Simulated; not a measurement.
# KCrF6Cs2, BLYP +U: a self-consistent calculation at fixed positions

Program: an electronic-structure code (development build), plane waves with its own PAW datasets. The cell is disordered. It was generated, and needn't be a real material.

## Input

Lengths are in Å, energies in eV and positions fractional. Keys for the starting density, mixing and convergence are left out.

```yaml
crystal:
  lattice:
    - [6.648889, 0.340892, 0.701139]
    - [-0.665762, 5.176518, 0.473231]
    - [-0.242553, -1.312611, 5.712065]
  atoms:
    - { symbol: K, position: [0.761898, 0.794338, 0.047953] }
    - { symbol: Cr, position: [0.116396, 0.726714, 0.346873], spin: 3.0 }
    - { symbol: F, position: [0.738663, 0.67448, 0.458737] }
    - { symbol: F, position: [0.346313, 0.407925, 0.528455] }
    - { symbol: F, position: [0.143536, 0.78725, 0.986251] }
    - { symbol: F, position: [0.216394, 0.879749, 0.708721] }
    - { symbol: F, position: [0.746856, 0.26611, 0.221188] }
    - { symbol: F, position: [0.513959, 0.849742, 0.395161] }
    - { symbol: Cs, position: [0.36818, 0.26173, 0.049735] }
    - { symbol: Cs, position: [0.927442, 0.249647, 0.632691] }
kpoints:
  mp_grid: { grid: [3, 4, 3], shift: [0.5, 0.5, 0.0] }
magnetization:
  spin_polarized: true
scf:
  occupations: { method: fermi_dirac }
  lower_state_search: "off"
hamiltonian:
  pseudopotentials: { kind: paw }
  xc: blyp
  hubbard: { projectors: atomic, sites: [{ species: Cr, l: d, u_eff: 6.39 }] }
basis:
  ecutwfc: 420
```

## Result

- Free energy: -21169.3188 eV per cell, -2116.9319 eV per atom (its zero depends on the PAW datasets)
- Energy extrapolated to zero smearing: -21169.2826 eV per cell
- Valence electrons: 83
- k-points at the start of the run: 18
- Spin: collinear
- Total spin moment of the cell: about 3.0 μB

Electrons near each atom are the smooth valence density's integral over a sphere (radii in Å: K 1.40, Cr 1.40, F 0.96, Cs 1.40). The spheres may overlap, only waves up to 11 Å⁻¹ are summed, and the values aren't ionic charges. The spin moments are the program's own, from other spheres that don't overlap.

| Atom | Electrons | Spin moment, μB |
|---|---|---|
| K 1 | 7.88 | 0.01 |
| Cr 2 | 12.68 | 3.60 |
| F 3 | 6.55 | -0.35 |
| F 4 | 6.61 | -0.12 |
| F 5 | 6.66 | -0.20 |
| F 6 | 6.61 | -0.31 |
| F 7 | 6.66 | -0.03 |
| F 8 | 6.51 | -0.46 |
| Cs 9 | 6.71 | 0.00 |
| Cs 10 | 6.71 | 0.01 |

Eigenvalues of the Hubbard occupation matrices (spin up; spin down):

- Cr 2 3d: 0.67 0.98 0.98 0.99 0.99; 0.03 0.04 0.05 0.06 0.09

Long-wave Fourier components of the smooth valence density, as its integral over the cell times exp(-iG·r), in electrons:

| h k l | d, Å | Re | Im |
|---|---|---|---|
| 1 0 0 | 6.674 | 5.67 | -6.16 |
| 0 0 1 | 5.813 | -10.4 | -13.6 |
| 0 1 0 | 5.188 | 0.66 | 18.1 |
| 1 0 1 | 4.476 | 10.5 | 4.49 |
| 1 0 -1 | 4.296 | -6.69 | -0.69 |
| 1 -1 0 | 4.222 | -5.46 | -10.1 |
| 0 1 -1 | 4.136 | 0.42 | -7.43 |
| 1 1 0 | 3.981 | 6.79 | 7.47 |
| 0 1 1 | 3.651 | 13.5 | -0.19 |
| 1 -1 1 | 3.645 | 0.04 | -0.87 |
| 1 1 -1 | 3.399 | -7.86 | 3.82 |
| 2 0 0 | 3.337 | -17.1 | -6.98 |
| 1 -1 -1 | 3.225 | 2.53 | -13.2 |
| 1 1 1 | 3.180 | 9.65 | 6.77 |

This state isn't known to be the ground state.
